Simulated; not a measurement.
# Ru4O8, PBE: a self-consistent calculation at fixed positions

Program: an electronic-structure code (development build), plane waves with its own PAW datasets. The cell is a slab in vacuum. It was generated, and needn't be a real material.

## Input

Lengths are in Å, energies in eV and positions fractional. Keys for the starting density, mixing and convergence are left out.

```yaml
crystal:
  lattice:
    - [7.005532, 0.0, 0.0]
    - [3.512006, -6.054365, 0.0]
    - [0.0, 0.0, 18.66996211]
  atoms:
    - { symbol: Ru, position: [0.171607, 0.166906, 0.50312801] }
    - { symbol: Ru, position: [0.159182, 0.667394, 0.50045012] }
    - { symbol: Ru, position: [0.662953, 0.682189, 0.49881925] }
    - { symbol: Ru, position: [0.658343, 0.163509, 0.49995042] }
    - { symbol: O, position: [0.403206, 0.396569, 0.44716182] }
    - { symbol: O, position: [0.82618, 0.337785, 0.50911199] }
    - { symbol: O, position: [0.200199, 0.905788, 0.44585321] }
    - { symbol: O, position: [0.90047, 0.692522, 0.44791723] }
    - { symbol: O, position: [0.933421, 0.9296, 0.55342465] }
    - { symbol: O, position: [0.501222, 0.005525, 0.49078103] }
    - { symbol: O, position: [0.138031, 0.429134, 0.5531187] }
    - { symbol: O, position: [0.431719, 0.640694, 0.5541468] }
kpoints:
  mp_grid: { grid: [3, 3, 1], shift: [0.5, 0.0, 0.0] }
magnetization:
  spin_polarized: false
scf:
  occupations: { method: fermi_dirac }
hamiltonian:
  pseudopotentials: { kind: paw }
  xc: pbe
basis:
  ecutwfc: 420
efield:
  axis: 3
  dipole_correction: true
```

## Result

- Free energy: -28037.1015 eV per cell, -2336.4251 eV per atom (its zero depends on the PAW datasets)
- Energy extrapolated to zero smearing: -28036.7589 eV per cell
- Valence electrons: 112
- k-points at the start of the run: 5
- Spin: not polarised

Electrons near each atom are the smooth valence density's integral over a sphere (radii in Å: Ru 1.40, O 0.95). The spheres may overlap, only waves up to 11 Å⁻¹ are summed, and the values aren't ionic charges.

| Atom | Electrons |
|---|---|
| Ru 1 | 15.00 |
| Ru 2 | 15.28 |
| Ru 3 | 15.06 |
| Ru 4 | 15.11 |
| O 5 | 5.51 |
| O 6 | 5.57 |
| O 7 | 5.47 |
| O 8 | 5.55 |
| O 9 | 5.51 |
| O 10 | 5.71 |
| O 11 | 5.54 |
| O 12 | 5.47 |

Long-wave Fourier components of the smooth valence density, as its integral over the cell times exp(-iG·r), in electrons:

| h k l | d, Å | Re | Im |
|---|---|---|---|
| 0 0 1 | 18.670 | -109 | 0.28 |
| 0 0 2 | 9.335 | 98.6 | -0.52 |
| 0 0 3 | 6.223 | -84.1 | 0.69 |
| 1 1 0 | 6.068 | -0.20 | 5.98 |
| 1 0 0 | 6.060 | 1.62 | -5.01 |
| 0 1 0 | 6.054 | -1.26 | 5.12 |
| 1 1 1 | 5.771 | 1.15 | -4.32 |
| 1 1 -1 | 5.771 | -0.14 | -6.55 |
| 1 0 1 | 5.764 | -1.61 | 5.72 |
| 1 0 -1 | 5.764 | -1.03 | 3.10 |
| 0 1 1 | 5.759 | 1.69 | -5.54 |
| 0 1 -1 | 5.759 | 0.26 | -3.55 |
| 1 1 2 | 5.088 | -2.59 | 1.84 |
| 1 1 -2 | 5.088 | -0.12 | 6.02 |

This state isn't known to be the ground state.
